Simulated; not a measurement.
# O2P, a composed functional: a self-consistent calculation at fixed positions

Program: an electronic-structure code (development build), plane waves with its own PAW datasets. The system is an isolated atom, molecule or cluster in a periodic box.

## Input

Lengths are in Å, energies in eV and positions fractional. Keys for the starting density, mixing and convergence are left out.

```yaml
crystal:
  lattice:
    - [12.421493, 0.0, 0.0]
    - [0.0, 12.421493, 0.0]
    - [0.0, 0.0, 12.421493]
  atoms:
    - { symbol: O, position: [0.5, 0.5, 0.5] }
    - { symbol: P, position: [0.588097091, 0.5751424, 0.47985789] }
    - { symbol: O, position: [0.676061709, 0.523896876, 0.422207655] }
kpoints:
  mp_grid: { grid: [1, 1, 1], shift: [0.0, 0.0, 0.0] }
magnetization:
  spin_polarized: true
scf:
  occupations: { method: fermi_dirac, width: 0.0231 }
hamiltonian:
  pseudopotentials: { kind: paw }
  xc: { exchange: r2scan, correlation: pbe }
basis:
  ecutwfc: 500
```

## Result

- Free energy: -1893.2908 eV per cell, -631.0969 eV per atom (its zero depends on the PAW datasets)
- Energy extrapolated to zero smearing: -1893.2908 eV per cell
- Valence electrons: 17
- k-points at the start of the run: 1
- Spin: collinear
- Total spin moment of the cell: about 1.0 μB

Electrons near each atom are the smooth valence density's integral over a sphere (radii in Å: O 0.95, P 1.39). The spheres may overlap, only waves up to 11 Å⁻¹ are summed, and the values aren't ionic charges. The spin moments are the program's own, from other spheres that don't overlap.

| Atom | Electrons | Spin moment, μB |
|---|---|---|
| O 1 | 5.82 | 0.21 |
| P 2 | 7.53 | 0.05 |
| O 3 | 5.83 | 0.20 |

Long-wave Fourier components of the smooth valence density, as its integral over the cell times exp(-iG·r), in electrons:

| h k l | d, Å | Re | Im |
|---|---|---|---|
| 0 0 1 | 12.421 | -15.7 | -3.42 |
| 0 1 0 | 12.421 | -16.0 | 2.81 |
| 1 0 0 | 12.421 | -12.4 | 7.67 |
| 0 1 1 | 8.783 | 15.4 | 0.67 |
| 0 1 -1 | 8.783 | 14.1 | -5.81 |
| 1 0 1 | 8.783 | 14.5 | -5.12 |
| 1 0 -1 | 8.783 | 8.87 | -8.44 |
| 1 1 0 | 8.783 | 9.89 | -9.05 |
| 1 -1 0 | 8.783 | 13.4 | -5.24 |
| 1 1 1 | 7.172 | -12.4 | 7.00 |
| 1 1 -1 | 7.172 | -6.34 | 9.12 |
| 1 -1 1 | 7.172 | -14.9 | 2.48 |
| 1 -1 -1 | 7.172 | -10.2 | 6.59 |
| 0 0 2 | 6.211 | 12.4 | 5.66 |

This state isn't known to be the ground state.
